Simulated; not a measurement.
# H4Cl4O6V2, a composed functional: a self-consistent calculation at fixed positions

Program: an electronic-structure code (development build), plane waves with its own PAW datasets. The cell is a known structure type with other elements put in, at an estimated volume. It was generated, and needn't be a real material.

## Input

Lengths are in Å, energies in eV and positions fractional. Keys for the starting density, mixing and convergence are left out.

```yaml
crystal:
  lattice:
    - [9.06646224, 0.0, 0.0]
    - [0.0, 3.82107678, 0.0]
    - [0.0, 0.0, 6.79051488]
  atoms:
    - { symbol: H, position: [0.117324, 0.215257, 0.041424] }
    - { symbol: H, position: [0.382676, 0.784743, 0.541424] }
    - { symbol: H, position: [0.882676, 0.215257, 0.041424] }
    - { symbol: H, position: [0.617324, 0.784743, 0.541424] }
    - { symbol: Cl, position: [0.2487, 0.2325, 0.1954] }
    - { symbol: Cl, position: [0.2513, 0.7675, 0.6954] }
    - { symbol: Cl, position: [0.7513, 0.2325, 0.1954] }
    - { symbol: Cl, position: [0.7487, 0.7675, 0.6954] }
    - { symbol: O, position: [0.0, 0.748, 0.213] }
    - { symbol: O, position: [0.5, 0.252, 0.713] }
    - { symbol: O, position: [0.0, 0.274, 0.49] }
    - { symbol: O, position: [0.5, 0.726, 0.99] }
    - { symbol: O, position: [0.0, 0.256, 0.919] }
    - { symbol: O, position: [0.5, 0.744, 0.419] }
    - { symbol: V, position: [0.0, 0.3215, 0.25] }
    - { symbol: V, position: [0.5, 0.6785, 0.75] }
kpoints:
  mp_grid: { grid: [2, 5, 3], shift: [0.5, 0.0, 0.0] }
magnetization:
  spin_polarized: false
scf:
  occupations: { method: fermi_dirac }
  lower_state_search: "off"
hamiltonian:
  pseudopotentials: { kind: paw }
  xc: { exchange: { rpw86: 0.75, b88: 0.25 }, correlation: lyp }
basis:
  ecutwfc: 420
```

## Result

- Free energy: -13733.5086 eV per cell, -858.3443 eV per atom (its zero depends on the PAW datasets)
- Energy extrapolated to zero smearing: -13733.3511 eV per cell
- Valence electrons: 94
- k-points at the start of the run: 6
- Spin: not polarised

Electrons near each atom are the smooth valence density's integral over a sphere (radii in Å: H 0.66, Cl 1.28, O 0.95, V 1.40). The spheres may overlap, only waves up to 11 Å⁻¹ are summed, and the values aren't ionic charges.

| Atom | Electrons |
|---|---|
| H 1 | 0.67 |
| H 2 | 0.67 |
| H 3 | 0.67 |
| H 4 | 0.67 |
| Cl 5 | 6.22 |
| Cl 6 | 6.22 |
| Cl 7 | 6.22 |
| Cl 8 | 6.22 |
| O 9 | 5.67 |
| O 10 | 5.67 |
| O 11 | 5.56 |
| O 12 | 5.56 |
| O 13 | 5.44 |
| O 14 | 5.44 |
| V 15 | 14.21 |
| V 16 | 14.21 |

Long-wave Fourier components of the smooth valence density, as its integral over the cell times exp(-iG·r), in electrons:

| h k l | d, Å | Re | Im |
|---|---|---|---|
| 1 0 1 | 5.435 | 3.41 | -28.4 |
| 1 0 -1 | 5.435 | 3.41 | 28.4 |
| 2 0 0 | 4.533 | 31.8 | 0.00 |
| 0 1 0 | 3.821 | -7.77 | 0.00 |
| 1 1 0 | 3.521 | 0.00 | -27.8 |
| 1 -1 0 | 3.521 | 0.00 | 27.8 |
| 0 0 2 | 3.395 | -22.3 | -6.51 |
| 0 1 1 | 3.330 | -17.9 | -4.23 |
| 0 1 -1 | 3.330 | 17.9 | -4.23 |
| 1 1 1 | 3.126 | 1.36 | 7.30 |
| 1 1 -1 | 3.126 | 1.36 | -7.30 |
| 1 -1 1 | 3.126 | 1.36 | 7.30 |
| 1 -1 -1 | 3.126 | 1.36 | -7.30 |
| 2 1 0 | 2.922 | -10.2 | 0.00 |

This state isn't known to be the ground state.
